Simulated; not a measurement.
# GeMn3N, PBE: a self-consistent calculation at fixed positions

Program: an electronic-structure code (development build), plane waves with its own PAW datasets. The cell is a known structure type with other elements put in, then strained and with its atoms displaced. It was generated, and needn't be a real material.

## Input

Lengths are in Å, energies in eV and positions fractional. Keys for the starting density, mixing and convergence are left out.

```yaml
crystal:
  lattice:
    - [3.966501, 0.027059, -0.009239]
    - [0.027059, 4.155131, 0.047507]
    - [-0.009239, 0.047507, 3.974688]
  atoms:
    - { symbol: Ge, position: [0.028862, 0.957323, 0.001354] }
    - { symbol: Mn, position: [0.025955, 0.540483, 0.545528] }
    - { symbol: Mn, position: [0.467197, 0.045023, 0.533917] }
    - { symbol: Mn, position: [0.506603, 0.496491, 0.025532] }
    - { symbol: "N", position: [0.476818, 0.505014, 0.44398] }
kpoints:
  mp_grid: { grid: [5, 4, 5], shift: [0.0, 0.0, 0.5] }
magnetization:
  spin_polarized: false
scf:
  occupations: { method: fermi_dirac }
  lower_state_search: "off"
hamiltonian:
  pseudopotentials: { kind: paw }
  xc: pbe
basis:
  ecutwfc: 420
```

## Result

- Free energy: -16374.2275 eV per cell, -3274.8455 eV per atom (its zero depends on the PAW datasets)
- Energy extrapolated to zero smearing: -16374.0860 eV per cell
- Valence electrons: 64
- k-points at the start of the run: 51
- Spin: not polarised

Electrons near each atom are the smooth valence density's integral over a sphere (radii in Å: Ge 1.40, Mn 1.40, N 1.02). The spheres may overlap, only waves up to 11 Å⁻¹ are summed, and the values aren't ionic charges.

| Atom | Electrons |
|---|---|
| Ge 1 | 12.86 |
| Mn 2 | 14.87 |
| Mn 3 | 14.64 |
| Mn 4 | 15.20 |
| N 5 | 5.20 |

Long-wave Fourier components of the smooth valence density, as its integral over the cell times exp(-iG·r), in electrons:

| h k l | d, Å | Re | Im |
|---|---|---|---|
| 0 1 0 | 4.154 | -5.43 | 2.49 |
| 0 0 1 | 3.974 | -4.00 | 2.57 |
| 1 0 0 | 3.966 | -4.86 | -6.54 |
| 0 1 1 | 2.906 | 1.84 | 4.53 |
| 1 1 0 | 2.888 | 3.32 | 5.97 |
| 1 -1 0 | 2.850 | 2.66 | -9.85 |
| 0 1 -1 | 2.838 | 2.03 | 0.53 |
| 1 0 -1 | 2.814 | 1.45 | -0.59 |
| 1 0 1 | 2.800 | 3.04 | 6.12 |
| 1 1 1 | 2.350 | 29.3 | -10.3 |
| 1 -1 -1 | 2.337 | 28.0 | 6.64 |
| 1 1 -1 | 2.322 | 31.2 | 2.65 |
| 1 -1 1 | 2.295 | 29.9 | -6.11 |
| 0 2 0 | 2.077 | 29.7 | -3.97 |

This state isn't known to be the ground state.
